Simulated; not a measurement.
# Se4Eu4F4, r2SCAN: a self-consistent calculation at fixed positions

Program: an electronic-structure code (development build), plane waves with its own PAW datasets. The cell is disordered. It was generated, and needn't be a real material.

## Input

Lengths are in Å, energies in eV and positions fractional. Keys for the starting density, mixing and convergence are left out.

```yaml
crystal:
  lattice:
    - [7.195925, 1.054405, 2.076465]
    - [1.68423, 6.509041, 0.031377]
    - [0.872787, 0.047332, 7.243514]
  atoms:
    - { symbol: Se, position: [0.291485, 0.953422, 0.219506] }
    - { symbol: Se, position: [0.107921, 0.161992, 0.968072] }
    - { symbol: Se, position: [0.329676, 0.247621, 0.551862] }
    - { symbol: Se, position: [0.675773, 0.992855, 0.238038] }
    - { symbol: Eu, position: [0.833709, 0.515376, 0.76389] }
    - { symbol: Eu, position: [0.151857, 0.661715, 0.989138] }
    - { symbol: F, position: [0.870969, 0.738984, 0.402554] }
    - { symbol: F, position: [0.027591, 0.81924, 0.664889] }
    - { symbol: F, position: [0.135813, 0.719923, 0.383994] }
    - { symbol: F, position: [0.827274, 0.127359, 0.420586] }
    - { symbol: Eu, position: [0.582461, 0.565128, 0.39462] }
    - { symbol: Eu, position: [0.58729, 0.114009, 0.836097] }
kpoints:
  mp_grid: { grid: [3, 3, 3], shift: [0.0, 0.5, 0.0] }
magnetization:
  spin_polarized: false
scf:
  occupations: { method: fermi_dirac }
  lower_state_search: standard
hamiltonian:
  pseudopotentials: { kind: paw }
  xc: r2scan
basis:
  ecutwfc: 500
```

## Result

- Free energy: -60246.2984 eV per cell, -5020.5249 eV per atom (its zero depends on the PAW datasets)
- Energy extrapolated to zero smearing: -60245.9936 eV per cell
- Valence electrons: 160
- k-points at the start of the run: 14
- Spin: not polarised

Electrons near each atom are the smooth valence density's integral over a sphere (radii in Å: Se 1.40, Eu 1.40, F 0.96). The spheres may overlap, only waves up to 11 Å⁻¹ are summed, and the values aren't ionic charges.

| Atom | Electrons |
|---|---|
| Se 1 | 14.73 |
| Se 2 | 14.86 |
| Se 3 | 14.87 |
| Se 4 | 14.79 |
| Eu 5 | 14.60 |
| Eu 6 | 14.54 |
| F 7 | 6.65 |
| F 8 | 6.63 |
| F 9 | 6.63 |
| F 10 | 6.63 |
| Eu 11 | 14.53 |
| Eu 12 | 14.58 |

Long-wave Fourier components of the smooth valence density, as its integral over the cell times exp(-iG·r), in electrons:

| h k l | d, Å | Re | Im |
|---|---|---|---|
| 0 0 1 | 6.676 | -3.80 | -8.07 |
| 1 0 0 | 6.423 | 3.62 | -3.18 |
| 0 1 0 | 6.188 | 17.9 | 2.28 |
| 1 0 1 | 5.982 | 10.3 | -1.95 |
| 1 1 0 | 5.702 | -10.2 | 11.3 |
| 1 1 1 | 4.977 | -7.00 | -19.8 |
| 0 1 -1 | 4.842 | -7.59 | 17.4 |
| 0 1 1 | 4.285 | 31.5 | -24.2 |
| 1 0 -1 | 3.910 | 15.7 | -24.5 |
| 1 1 -1 | 3.892 | 4.73 | 3.81 |
| 1 -1 1 | 3.841 | -8.85 | 9.75 |
| 1 -1 0 | 3.781 | -6.34 | -23.0 |
| 2 1 1 | 3.657 | 4.18 | -8.55 |
| 1 0 2 | 3.615 | -6.15 | -32.2 |

This state isn't known to be the ground state.
